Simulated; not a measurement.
# Rh3P, PBE: a self-consistent calculation at fixed positions

Program: an electronic-structure code (development build), plane waves with its own PAW datasets. The cell is a crystal's, with a point defect. It was generated, and needn't be a real material.

## Input

Lengths are in Å, energies in eV and positions fractional. Keys for the starting density, mixing and convergence are left out.

```yaml
crystal:
  lattice:
    - [-0.051664, 3.767675, -0.051917]
    - [3.713557, -0.051664, 0.004088]
    - [1.826777, 1.910954, -3.885932]
  atoms:
    - { symbol: Rh, position: [0.504561, 0.496644, 0.998138] }
    - { symbol: Rh, position: [0.009087, 0.021266, 0.002344] }
    - { symbol: P, position: [0.762482, 0.261815, 0.490386] }
    - { symbol: Rh, position: [0.279667, 0.73659, 0.481352] }
kpoints:
  mp_grid: { grid: [5, 5, 5], shift: [0.0, 0.5, 0.5] }
magnetization:
  spin_polarized: false
scf:
  occupations: { method: fermi_dirac }
  lower_state_search: "off"
hamiltonian:
  pseudopotentials: { kind: paw }
  xc: pbe
basis:
  ecutwfc: 420
```

## Result

- Free energy: -19964.4619 eV per cell, -4991.1155 eV per atom (its zero depends on the PAW datasets)
- Energy extrapolated to zero smearing: -19964.3707 eV per cell
- Valence electrons: 56
- k-points at the start of the run: 63
- Spin: not polarised

Electrons near each atom are the smooth valence density's integral over a sphere (radii in Å: Rh 1.40, P 1.39). The spheres may overlap, only waves up to 11 Å⁻¹ are summed, and the values aren't ionic charges.

| Atom | Electrons |
|---|---|
| Rh 1 | 16.49 |
| Rh 2 | 16.50 |
| P 3 | 4.69 |
| Rh 4 | 16.50 |

Long-wave Fourier components of the smooth valence density, as the integral over the cell of the density times exp(-iG·r), in electrons:

| h k l | d, Å | Re | Im |
|---|---|---|---|
| 0 0 1 | 3.861 | 10.2 | -1.69 |
| 1 0 1 | 3.422 | 0.75 | 8.95 |
| 1 0 0 | 3.349 | -2.01 | -9.66 |
| 0 1 0 | 3.348 | -1.25 | 7.68 |
| 0 1 1 | 3.344 | 2.24 | -11.4 |
| 1 -1 0 | 2.681 | 8.68 | 2.87 |
| 1 1 1 | 2.608 | 8.00 | -1.91 |
| 1 -1 1 | 2.224 | 23.7 | -0.98 |
| 1 -1 -1 | 2.181 | 22.6 | -2.66 |
| 1 1 2 | 2.179 | 22.9 | -0.55 |
| 1 0 2 | 2.153 | 0.31 | -7.54 |
| 1 1 0 | 2.143 | 22.4 | -2.27 |
| 0 1 -1 | 2.117 | -0.22 | -7.76 |
| 0 1 2 | 2.114 | -2.35 | 4.93 |

This state isn't known to be the ground state.
